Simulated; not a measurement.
# Li4Ir4B4, r2SCAN +U: a self-consistent calculation at fixed positions

Program: an electronic-structure code (development build), plane waves with its own PAW datasets. The cell is strained, with displaced atoms. It was generated, and needn't be a real material.

## Input

Lengths are in Å, energies in eV and positions fractional. Keys for the starting density, mixing and convergence are left out.

```yaml
crystal:
  lattice:
    - [0.106709, 4.375042, 2.879821]
    - [-0.004301, -4.399348, 2.9162]
    - [5.180811, 0.075613, -2.810388]
  atoms:
    - { symbol: Li, position: [0.477169, 0.499441, 0.985296] }
    - { symbol: Li, position: [0.011913, 0.490756, 0.50317] }
    - { symbol: Li, position: [0.981105, 0.518501, 0.014953] }
    - { symbol: Li, position: [0.000455, 0.995319, 0.505429] }
    - { symbol: Ir, position: [0.530899, 0.260923, 0.547648] }
    - { symbol: Ir, position: [0.252643, 0.984276, 0.993051] }
    - { symbol: Ir, position: [0.49225, 0.753957, 0.485554] }
    - { symbol: Ir, position: [0.75224, 0.96327, 0.003507] }
    - { symbol: B, position: [0.18704, 0.312344, 0.241829] }
    - { symbol: B, position: [0.55789, 0.949642, 0.253642] }
    - { symbol: B, position: [0.798641, 0.715813, 0.750066] }
    - { symbol: B, position: [0.466257, 0.059672, 0.742231] }
kpoints:
  mp_grid: { grid: [4, 4, 4], shift: [0.5, 0.5, 0.5] }
magnetization:
  spin_polarized: false
scf:
  occupations: { method: fermi_dirac }
  lower_state_search: "off"
hamiltonian:
  pseudopotentials: { kind: paw }
  xc: r2scan
  hubbard:
    projectors: atomic
    sites: [{ species: Ir, l: d, u: 1.52, j: 0.88 }]
basis:
  ecutwfc: 500
```

## Result

- Free energy: -49243.9123 eV per cell, -4103.6594 eV per atom (its zero depends on the PAW datasets)
- Energy extrapolated to zero smearing: -49243.8915 eV per cell
- Valence electrons: 92
- k-points at the start of the run: 32
- Spin: not polarised

Electrons near each atom are the smooth valence density's integral over a sphere (radii in Å: Li 1.40, Ir 1.40, B 1.15). The spheres may overlap, only waves up to 11 Å⁻¹ are summed, and the values aren't ionic charges.

| Atom | Electrons |
|---|---|
| Li 1 | 3.44 |
| Li 2 | 3.29 |
| Li 3 | 3.21 |
| Li 4 | 3.20 |
| Ir 5 | 16.85 |
| Ir 6 | 16.63 |
| Ir 7 | 16.89 |
| Ir 8 | 16.91 |
| B 9 | 3.16 |
| B 10 | 3.70 |
| B 11 | 3.86 |
| B 12 | 4.04 |

Eigenvalues of the Hubbard occupation matrices (for one spin):

- Ir 5 5d: 0.85 0.88 0.90 0.92 0.93
- Ir 6 5d: 0.85 0.87 0.89 0.92 0.93
- Ir 7 5d: 0.85 0.87 0.90 0.92 0.93
- Ir 8 5d: 0.85 0.88 0.90 0.91 0.93

Long-wave Fourier components of the smooth valence density, as its integral over the cell times exp(-iG·r), in electrons:

| h k l | d, Å | Re | Im |
|---|---|---|---|
| 0 0 1 | 5.228 | 0.65 | 3.35 |
| 1 0 0 | 4.445 | -24.2 | 2.07 |
| 0 1 0 | 4.429 | 23.5 | 4.56 |
| 1 -1 0 | 4.386 | -0.95 | 0.31 |
| 0 1 -1 | 4.378 | 19.0 | 3.69 |
| 1 0 -1 | 4.304 | 23.3 | 1.42 |
| 1 -1 1 | 3.402 | 13.0 | -1.00 |
| 1 -1 -1 | 3.320 | -5.26 | -1.16 |
| 1 1 -1 | 2.897 | -0.57 | -0.47 |
| 1 0 1 | 2.882 | 13.3 | -3.55 |
| 0 1 1 | 2.852 | 17.4 | 3.11 |
| 0 1 -2 | 2.811 | 20.0 | 3.96 |
| 1 0 -2 | 2.768 | -13.5 | -2.03 |
| 0 0 2 | 2.614 | 35.1 | -3.32 |

This state isn't known to be the ground state.
